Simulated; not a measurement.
# Al8O24La8, PBEsol +U: a self-consistent calculation at fixed positions

Program: an electronic-structure code (development build), plane waves with its own PAW datasets. The cell is a crystal's, with a point defect. It was generated, and needn't be a real material.

## Input

Lengths are in Å, energies in eV and positions fractional. Keys for the starting density, mixing and convergence are left out.

```yaml
crystal:
  lattice:
    - [7.51855729, 0.0, 0.0]
    - [0.0, 7.51855729, 0.0]
    - [0.0, 0.0, 7.51855729]
  atoms:
    - { symbol: Al, position: [0.0, 0.0, 0.0] }
    - { symbol: Al, position: [0.0, 0.0, 0.5] }
    - { symbol: Al, position: [0.0, 0.5, 0.0] }
    - { symbol: Al, position: [0.0, 0.5, 0.5] }
    - { symbol: Al, position: [0.5, 0.0, 0.0] }
    - { symbol: Al, position: [0.5, 0.0, 0.5] }
    - { symbol: Al, position: [0.5, 0.5, 0.009095581] }
    - { symbol: Al, position: [0.5, 0.5, 0.490904419] }
    - { symbol: O, position: [0.25, 0.0, 0.0] }
    - { symbol: O, position: [0.25, 0.0, 0.5] }
    - { symbol: O, position: [0.25, 0.5, 0.0] }
    - { symbol: O, position: [0.25, 0.5, 0.5] }
    - { symbol: O, position: [0.75, 0.0, 0.0] }
    - { symbol: O, position: [0.75, 0.0, 0.5] }
    - { symbol: O, position: [0.75, 0.5, 0.0] }
    - { symbol: O, position: [0.75, 0.5, 0.5] }
    - { symbol: O, position: [0.0, 0.25, 0.0] }
    - { symbol: O, position: [0.0, 0.25, 0.5] }
    - { symbol: O, position: [0.0, 0.75, 0.0] }
    - { symbol: O, position: [0.0, 0.75, 0.5] }
    - { symbol: O, position: [0.5, 0.25, 0.0] }
    - { symbol: O, position: [0.5, 0.25, 0.5] }
    - { symbol: O, position: [0.5, 0.75, 0.0] }
    - { symbol: O, position: [0.5, 0.75, 0.5] }
    - { symbol: O, position: [0.0, 0.0, 0.25] }
    - { symbol: O, position: [0.0, 0.0, 0.75] }
    - { symbol: O, position: [0.0, 0.5, 0.25] }
    - { symbol: O, position: [0.0, 0.5, 0.75] }
    - { symbol: O, position: [0.5, 0.0, 0.25] }
    - { symbol: O, position: [0.5, 0.0, 0.75] }
    - { symbol: O, position: [0.5, 0.5, 0.25] }
    - { symbol: O, position: [0.5, 0.5, 0.75], spin: 1.0 }
    - { symbol: La, position: [0.25, 0.25, 0.25] }
    - { symbol: La, position: [0.25, 0.25, 0.75] }
    - { symbol: La, position: [0.25, 0.75, 0.25] }
    - { symbol: La, position: [0.25, 0.75, 0.75] }
    - { symbol: La, position: [0.75, 0.25, 0.25] }
    - { symbol: La, position: [0.75, 0.25, 0.75] }
    - { symbol: La, position: [0.75, 0.75, 0.25] }
    - { symbol: La, position: [0.75, 0.75, 0.75] }
kpoints:
  mp_grid: { grid: [3, 3, 3], shift: [0.0, 0.0, 0.0] }
magnetization:
  spin_polarized: true
scf:
  occupations: { method: fermi_dirac }
hamiltonian:
  pseudopotentials: { kind: paw }
  xc: pbesol
  hubbard:
    projectors: all-electron-ortho-atomic
    sites: [{ species: O, l: p, u_eff: 5.39 }]
basis:
  ecutwfc: 420
total_charge: 1
```

## Result

- Free energy: -66981.0099 eV per cell, -1674.5252 eV per atom (its zero depends on the PAW datasets)
- Energy extrapolated to zero smearing: -66980.8618 eV per cell
- Valence electrons: 255
- k-points at the start of the run: 6
- Spin: collinear, with every site's spin moment under 0.01 μB

Electrons near each atom are the smooth valence density's integral over a sphere (radii in Å: Al 1.40, O 0.95, La 1.40). The spheres may overlap, only waves up to 11 Å⁻¹ are summed, and the values aren't ionic charges.

| Atom | Electrons |
|---|---|
| Al 1 | 4.21 |
| Al 2 | 4.21 |
| Al 3 | 4.21 |
| Al 4 | 4.21 |
| Al 5 | 4.21 |
| Al 6 | 4.21 |
| Al 7 | 4.24 |
| Al 8 | 4.24 |
| O 9 | 5.85 |
| O 10 | 5.85 |
| O 11 | 5.85 |
| O 12 | 5.85 |
| O 13 | 5.85 |
| O 14 | 5.85 |
| O 15 | 5.85 |
| O 16 | 5.85 |
| O 17 | 5.85 |
| O 18 | 5.85 |
| O 19 | 5.85 |
| O 20 | 5.85 |
| O 21 | 5.85 |
| O 22 | 5.85 |
| O 23 | 5.85 |
| O 24 | 5.85 |
| O 25 | 5.85 |
| O 26 | 5.85 |
| O 27 | 5.85 |
| O 28 | 5.86 |
| O 29 | 5.85 |
| O 30 | 5.86 |
| O 31 | 5.91 |
| O 32 | 5.80 |
| La 33 | 8.10 |
| La 34 | 8.09 |
| La 35 | 8.10 |
| La 36 | 8.09 |
| La 37 | 8.10 |
| La 38 | 8.09 |
| La 39 | 8.10 |
| La 40 | 8.09 |

Long-wave Fourier components of the smooth valence density, as its integral over the cell times exp(-iG·r), in electrons:

| h k l | d, Å | Re | Im |
|---|---|---|---|
| 0 0 1 | 7.519 | 0.00 | -0.23 |
| 0 1 1 | 5.316 | 0.00 | 0.18 |
| 0 1 -1 | 5.316 | 0.00 | -0.18 |
| 1 0 1 | 5.316 | 0.00 | 0.18 |
| 1 0 -1 | 5.316 | 0.00 | -0.18 |
| 1 1 1 | 4.341 | 0.00 | -0.14 |
| 1 1 -1 | 4.341 | 0.00 | 0.14 |
| 1 -1 1 | 4.341 | 0.00 | -0.14 |
| 1 -1 -1 | 4.341 | 0.00 | 0.14 |
| 0 0 2 | 3.759 | 4.56 | 0.00 |
| 0 2 0 | 3.759 | 4.56 | 0.00 |
| 2 0 0 | 3.759 | 4.56 | 0.00 |
| 0 2 1 | 3.362 | 0.00 | -0.09 |
| 0 2 -1 | 3.362 | 0.00 | 0.09 |

This state isn't known to be the ground state.
